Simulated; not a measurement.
# Cl5Os2, PBE: a self-consistent calculation at fixed positions

Program: an electronic-structure code (development build), plane waves with its own PAW datasets. The cell is a crystal's, with a point defect. It was generated, and needn't be a real material.

## Input

Lengths are in Å, energies in eV and positions fractional. Keys for the starting density, mixing and convergence are left out.

```yaml
crystal:
  lattice:
    - [6.135359, 0.036586, -0.017385]
    - [-3.035995, 5.351568, -0.084172]
    - [-0.016045, -0.098967, 5.706047]
  atoms:
    - { symbol: Cl, position: [0.325262, 0.015534, 0.252576] }
    - { symbol: Cl, position: [0.317244, 0.334007, 0.744159] }
    - { symbol: Cl, position: [0.003463, 0.306466, 0.257876] }
    - { symbol: Cl, position: [0.693535, 0.677247, 0.224014] }
    - { symbol: Cl, position: [0.008368, 0.702953, 0.759304] }
    - { symbol: Os, position: [0.004791, 0.007974, 0.001421] }
    - { symbol: Os, position: [0.016751, 0.01436, 0.508129] }
kpoints:
  mp_grid: { grid: [4, 4, 3], shift: [0.5, 0.5, 0.5] }
magnetization:
  spin_polarized: false
scf:
  occupations: { method: fermi_dirac }
  lower_state_search: "off"
hamiltonian:
  pseudopotentials: { kind: paw }
  xc: pbe
basis:
  ecutwfc: 420
```

## Result

- Free energy: -28166.1392 eV per cell, -4023.7342 eV per atom (its zero depends on the PAW datasets)
- Energy extrapolated to zero smearing: -28166.0113 eV per cell
- Valence electrons: 67
- k-points at the start of the run: 24
- Spin: not polarised

Electrons near each atom are the smooth valence density's integral over a sphere (radii in Å: Cl 1.28, Os 1.40). The spheres may overlap, only waves up to 11 Å⁻¹ are summed, and the values aren't ionic charges.

| Atom | Electrons |
|---|---|
| Cl 1 | 6.23 |
| Cl 2 | 6.26 |
| Cl 3 | 6.32 |
| Cl 4 | 6.20 |
| Cl 5 | 6.31 |
| Os 6 | 14.82 |
| Os 7 | 14.78 |

Long-wave Fourier components of the smooth valence density, as its integral over the cell times exp(-iG·r), in electrons:

| h k l | d, Å | Re | Im |
|---|---|---|---|
| 0 0 1 | 5.703 | 0.69 | -5.09 |
| 0 1 0 | 5.367 | 22.8 | -2.06 |
| 1 0 0 | 5.354 | 30.4 | -7.04 |
| 1 -1 0 | 5.300 | 31.4 | -5.10 |
| 0 1 -1 | 3.978 | 0.76 | 5.97 |
| 1 0 -1 | 3.947 | -4.64 | -0.52 |
| 1 -1 1 | 3.907 | 4.05 | 2.04 |
| 1 0 1 | 3.861 | 4.49 | 3.98 |
| 1 -1 -1 | 3.858 | -2.84 | -2.22 |
| 0 1 1 | 3.843 | -1.29 | -2.35 |
| 1 1 0 | 3.107 | 9.76 | -5.18 |
| 1 -2 0 | 3.075 | 7.89 | -2.34 |
| 2 -1 0 | 3.067 | 11.7 | 1.63 |
| 0 0 2 | 2.852 | 1.06 | -1.53 |

This state isn't known to be the ground state.
